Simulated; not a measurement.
# TlS2Cr, r2SCAN: a self-consistent calculation at fixed positions

Program: an electronic-structure code (development build), plane waves with its own PAW datasets. The cell matches entry 1530653 of the Crystallography Open Database, at 1.012 times its volume per atom.

## Input

Lengths are in Å, energies in eV and positions fractional. Keys for the starting density, mixing and convergence are left out.

```yaml
crystal:
  lattice:
    - [3.552423, 0.0, 0.0]
    - [-1.776211, 3.07649, 0.0]
    - [-1.776211, 1.025493, 7.336456]
  atoms:
    - { symbol: Tl, position: [0.1667, 0.8333, 0.5001] }
    - { symbol: S, position: [0.39, 0.61, 0.17] }
    - { symbol: Cr, position: [0.0, 0.0, 0.0] }
    - { symbol: S, position: [0.61, 0.39, 0.83] }
kpoints:
  mp_grid: { grid: [6, 6, 3], shift: [0.0, 0.0, 0.5] }
magnetization:
  spin_polarized: false
scf:
  occupations: { method: methfessel_paxton, width: 0.2006 }
  lower_state_search: "off"
hamiltonian:
  pseudopotentials: { kind: paw }
  xc: r2scan
basis:
  ecutwfc: 500
```

## Result

- Free energy: -16654.1583 eV per cell, -4163.5396 eV per atom (its zero depends on the PAW datasets)
- Energy extrapolated to zero smearing: -16654.1505 eV per cell
- Valence electrons: 39
- k-points at the start of the run: 34
- Spin: not polarised

Electrons near each atom are the smooth valence density's integral over a sphere (radii in Å: Tl 1.40, S 1.32, Cr 1.40). The spheres may overlap, only waves up to 11 Å⁻¹ are summed, and the values aren't ionic charges.

| Atom | Electrons |
|---|---|
| Tl 1 | 11.19 |
| S 2 | 5.41 |
| Cr 3 | 13.45 |
| S 4 | 5.41 |

Long-wave Fourier components of the smooth valence density, as the integral over the cell of the density times exp(-iG·r), in electrons:

| h k l | d, Å | Re | Im |
|---|---|---|---|
| 0 0 1 | 7.337 | 6.54 | 0.01 |
| 0 0 2 | 3.668 | 14.9 | -0.01 |
| 0 1 0 | 3.047 | 8.77 | 6.10 |
| 1 0 0 | 3.047 | 8.77 | -6.10 |
| 1 -1 -1 | 3.047 | 8.77 | 6.10 |
| 1 0 -1 | 2.963 | 6.83 | 5.93 |
| 0 1 1 | 2.963 | 6.83 | -5.93 |
| 1 -1 0 | 2.963 | 6.83 | -5.93 |
| 0 1 -1 | 2.685 | 1.65 | -5.31 |
| 1 0 1 | 2.685 | 1.65 | 5.31 |
| 1 -1 -2 | 2.685 | 1.65 | -5.31 |
| 1 -1 1 | 2.522 | 14.4 | 4.89 |
| 0 1 2 | 2.522 | 14.4 | 4.89 |
| 1 0 -2 | 2.522 | 14.4 | -4.89 |

This state isn't known to be the ground state. Spin polarisation was switched off, and a magnetic state may lie much lower.
